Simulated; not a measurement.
# P2Hf2Zr, a composed functional: a self-consistent calculation at fixed positions

Program: an electronic-structure code (development build), plane waves with its own PAW datasets. The cell is a known structure type with other elements put in, at an estimated volume. It was generated, and needn't be a real material.

## Input

Lengths are in Å, energies in eV and positions fractional. Keys for the starting density, mixing and convergence are left out.

```yaml
crystal:
  lattice:
    - [0.0, 3.936105, 0.0]
    - [3.936105, 0.0, 0.0]
    - [1.968053, 1.968053, -4.75923]
  atoms:
    - { symbol: P, position: [0.375, 0.375, 0.25] }
    - { symbol: P, position: [0.625, 0.625, 0.75] }
    - { symbol: Hf, position: [0.75, 0.25, 0.5] }
    - { symbol: Hf, position: [0.25, 0.75, 0.5] }
    - { symbol: Zr, position: [0.0, 0.0, 0.0] }
kpoints:
  mp_grid: { grid: [5, 5, 4], shift: [0.0, 0.0, 0.5] }
magnetization:
  spin_polarized: false
scf:
  occupations: { method: fermi_dirac }
  lower_state_search: "off"
hamiltonian:
  pseudopotentials: { kind: paw }
  xc:
    exchange: { pbe: { weight: 1.0, kappa: 0.605, mu: 0.1622 } }
    correlation: pbesol
basis:
  ecutwfc: 420
```

## Result

- Free energy: -36944.7075 eV per cell, -7388.9415 eV per atom (its zero depends on the PAW datasets)
- Energy extrapolated to zero smearing: -36944.6786 eV per cell
- Valence electrons: 74
- k-points at the start of the run: 30
- Spin: not polarised

Electrons near each atom are the smooth valence density's integral over a sphere (radii in Å: P 1.39, Hf 1.40, Zr 1.40). The spheres may overlap, only waves up to 11 Å⁻¹ are summed, and the values aren't ionic charges.

| Atom | Electrons |
|---|---|
| P 1 | 5.72 |
| P 2 | 5.72 |
| Hf 3 | 25.23 |
| Hf 4 | 25.23 |
| Zr 5 | 10.10 |

Long-wave Fourier components of the smooth valence density, as its integral over the cell times exp(-iG·r), in electrons:

| h k l | d, Å | Re | Im |
|---|---|---|---|
| 0 0 1 | 4.759 | -35.1 | 0.00 |
| 0 1 0 | 3.637 | 3.65 | 0.00 |
| 1 0 0 | 3.637 | 3.65 | 0.00 |
| 0 1 1 | 3.637 | 3.65 | 0.00 |
| 1 0 1 | 3.637 | 3.65 | 0.00 |
| 1 1 1 | 2.783 | -24.8 | 0.00 |
| 1 -1 0 | 2.783 | -24.8 | 0.00 |
| 0 1 2 | 2.470 | 6.18 | 0.00 |
| 0 1 -1 | 2.470 | 6.18 | 0.00 |
| 1 0 2 | 2.470 | 6.18 | 0.00 |
| 1 0 -1 | 2.470 | 6.18 | 0.00 |
| 1 1 0 | 2.403 | 33.7 | 0.00 |
| 1 1 2 | 2.403 | 33.7 | 0.00 |
| 1 -1 1 | 2.403 | 33.7 | 0.00 |

This state isn't known to be the ground state.
